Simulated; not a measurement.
# Y2I6V2, a composed functional: a self-consistent calculation at fixed positions

Program: an electronic-structure code (development build), plane waves with its own PAW datasets. The cell is a known structure type with other elements put in, then strained and with its atoms displaced. It was generated, and needn't be a real material.

## Input

Lengths are in Å, energies in eV and positions fractional. Keys for the starting density, mixing and convergence are left out.

```yaml
crystal:
  lattice:
    - [3.93317, 6.694849, 0.084841]
    - [-3.772, 6.601798, 0.079464]
    - [0.004484, 0.079098, 6.438355]
  atoms:
    - { symbol: "Y", position: [0.337776, 0.30397, 0.26924] }
    - { symbol: "Y", position: [0.650653, 0.670878, 0.767647] }
    - { symbol: I, position: [0.146523, 0.675299, 0.718793] }
    - { symbol: I, position: [0.324839, 0.821465, 0.26118] }
    - { symbol: I, position: [0.165481, 0.16856, 0.732642] }
    - { symbol: I, position: [0.829923, 0.328174, 0.248923] }
    - { symbol: I, position: [0.654118, 0.147119, 0.728328] }
    - { symbol: I, position: [0.828165, 0.83331, 0.256063] }
    - { symbol: V, position: [0.961613, 0.016589, 0.969619] }
    - { symbol: V, position: [0.968294, 0.017729, 0.480245] }
kpoints:
  mp_grid: { grid: [3, 3, 3], shift: [0.0, 0.5, 0.5] }
magnetization:
  spin_polarized: false
scf:
  occupations: { method: fermi_dirac }
  lower_state_search: "off"
hamiltonian:
  pseudopotentials: { kind: paw }
  xc: { exchange: { slater: 0.82, rpw86: 0.18 }, correlation: lda }
basis:
  ecutwfc: 420
```

## Result

- Free energy: -57740.6779 eV per cell, -5774.0678 eV per atom (its zero depends on the PAW datasets)
- Energy extrapolated to zero smearing: -57740.3179 eV per cell
- Valence electrons: 150
- k-points at the start of the run: 14
- Spin: not polarised

Electrons near each atom are the smooth valence density's integral over a sphere (radii in Å: Y 1.40, I 1.40, V 1.40). The spheres may overlap, only waves up to 11 Å⁻¹ are summed, and the values aren't ionic charges.

| Atom | Electrons |
|---|---|
| Y 1 | 8.62 |
| Y 2 | 8.62 |
| I 3 | 15.13 |
| I 4 | 15.09 |
| I 5 | 15.11 |
| I 6 | 15.18 |
| I 7 | 15.17 |
| I 8 | 15.15 |
| V 9 | 12.07 |
| V 10 | 12.31 |

Long-wave Fourier components of the smooth valence density, as its integral over the cell times exp(-iG·r), in electrons:

| h k l | d, Å | Re | Im |
|---|---|---|---|
| 1 0 0 | 6.736 | 28.7 | 5.22 |
| 1 1 0 | 6.645 | 26.8 | 4.54 |
| 0 1 0 | 6.596 | 32.6 | -1.45 |
| 0 0 1 | 6.437 | -8.32 | 0.32 |
| 1 0 1 | 4.685 | 8.82 | 4.87 |
| 1 1 1 | 4.681 | -12.3 | -6.54 |
| 0 1 1 | 4.633 | 7.28 | 2.69 |
| 1 0 -1 | 4.623 | -11.3 | 3.42 |
| 0 1 -1 | 4.581 | -10.3 | -1.32 |
| 1 1 -1 | 4.568 | 9.87 | -0.50 |
| 2 1 0 | 3.881 | 7.39 | 5.35 |
| 1 -1 0 | 3.852 | 7.12 | 5.19 |
| 1 2 0 | 3.801 | 6.88 | 7.33 |
| 2 0 0 | 3.368 | -19.0 | 4.24 |

This state isn't known to be the ground state.
